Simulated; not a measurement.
# Ca2C2N4, PBE: a self-consistent calculation at fixed positions

Program: an electronic-structure code (development build), plane waves with its own PAW datasets. The cell is strained, with displaced atoms. It was generated, and needn't be a real material.

## Input

Lengths are in Å, energies in eV and positions fractional. Keys for the starting density, mixing and convergence are left out.

```yaml
crystal:
  lattice:
    - [2.936638, -5.009276, -3.225762]
    - [-0.081815, 1.9906, -3.204436]
    - [3.66615, 3.402681, 0.078555]
  atoms:
    - { symbol: Ca, position: [2.9e-05, 0.00062, 0.999763] }
    - { symbol: Ca, position: [0.493139, 0.509912, 0.991915] }
    - { symbol: C, position: [0.250669, 0.249873, 0.502517] }
    - { symbol: C, position: [0.74577, 0.752683, 0.501327] }
    - { symbol: "N", position: [0.182506, 0.450712, 0.11822] }
    - { symbol: "N", position: [0.68455, 0.951322, 0.119436] }
    - { symbol: "N", position: [0.314334, 0.060417, 0.897813] }
    - { symbol: "N", position: [0.814758, 0.56733, 0.894693] }
kpoints:
  mp_grid: { grid: [3, 5, 4], shift: [0.5, 0.5, 0.5] }
magnetization:
  spin_polarized: false
scf:
  occupations: { method: fermi_dirac }
  lower_state_search: "off"
hamiltonian:
  pseudopotentials: { kind: paw }
  xc: pbe
basis:
  ecutwfc: 420
```

## Result

- Free energy: -5658.5415 eV per cell, -707.3177 eV per atom (its zero depends on the PAW datasets)
- Energy extrapolated to zero smearing: -5658.5182 eV per cell
- Valence electrons: 48
- k-points at the start of the run: 30
- Spin: not polarised

Electrons near each atom are the smooth valence density's integral over a sphere (radii in Å: Ca 1.40, C 1.06, N 1.02). The spheres may overlap, only waves up to 11 Å⁻¹ are summed, and the values aren't ionic charges.

| Atom | Electrons |
|---|---|
| Ca 1 | 8.97 |
| Ca 2 | 8.95 |
| C 3 | 3.21 |
| C 4 | 3.22 |
| N 5 | 4.58 |
| N 6 | 4.57 |
| N 7 | 4.59 |
| N 8 | 4.57 |

Long-wave Fourier components of the smooth valence density, as the integral over the cell of the density times exp(-iG·r), in electrons:

| h k l | d, Å | Re | Im |
|---|---|---|---|
| 1 0 0 | 6.494 | -0.03 | -0.35 |
| 0 0 1 | 4.618 | 22.0 | -0.14 |
| 1 0 -1 | 4.203 | 0.12 | -0.02 |
| 0 1 0 | 3.552 | 0.13 | 0.51 |
| 1 0 1 | 3.438 | 0.14 | -0.63 |
| 0 1 1 | 3.429 | -0.06 | 0.11 |
| 2 0 0 | 3.247 | -2.31 | 0.30 |
| 1 1 0 | 3.220 | -2.45 | 0.24 |
| 1 -1 -1 | 3.142 | -2.24 | -0.77 |
| 1 -1 0 | 3.022 | 14.9 | 0.65 |
| 2 0 -1 | 2.965 | 14.9 | 0.32 |
| 1 1 1 | 2.933 | 14.5 | 0.17 |
| 2 1 0 | 2.492 | -0.12 | -0.13 |
| 2 -1 -1 | 2.462 | 0.15 | -0.40 |

This state isn't known to be the ground state.
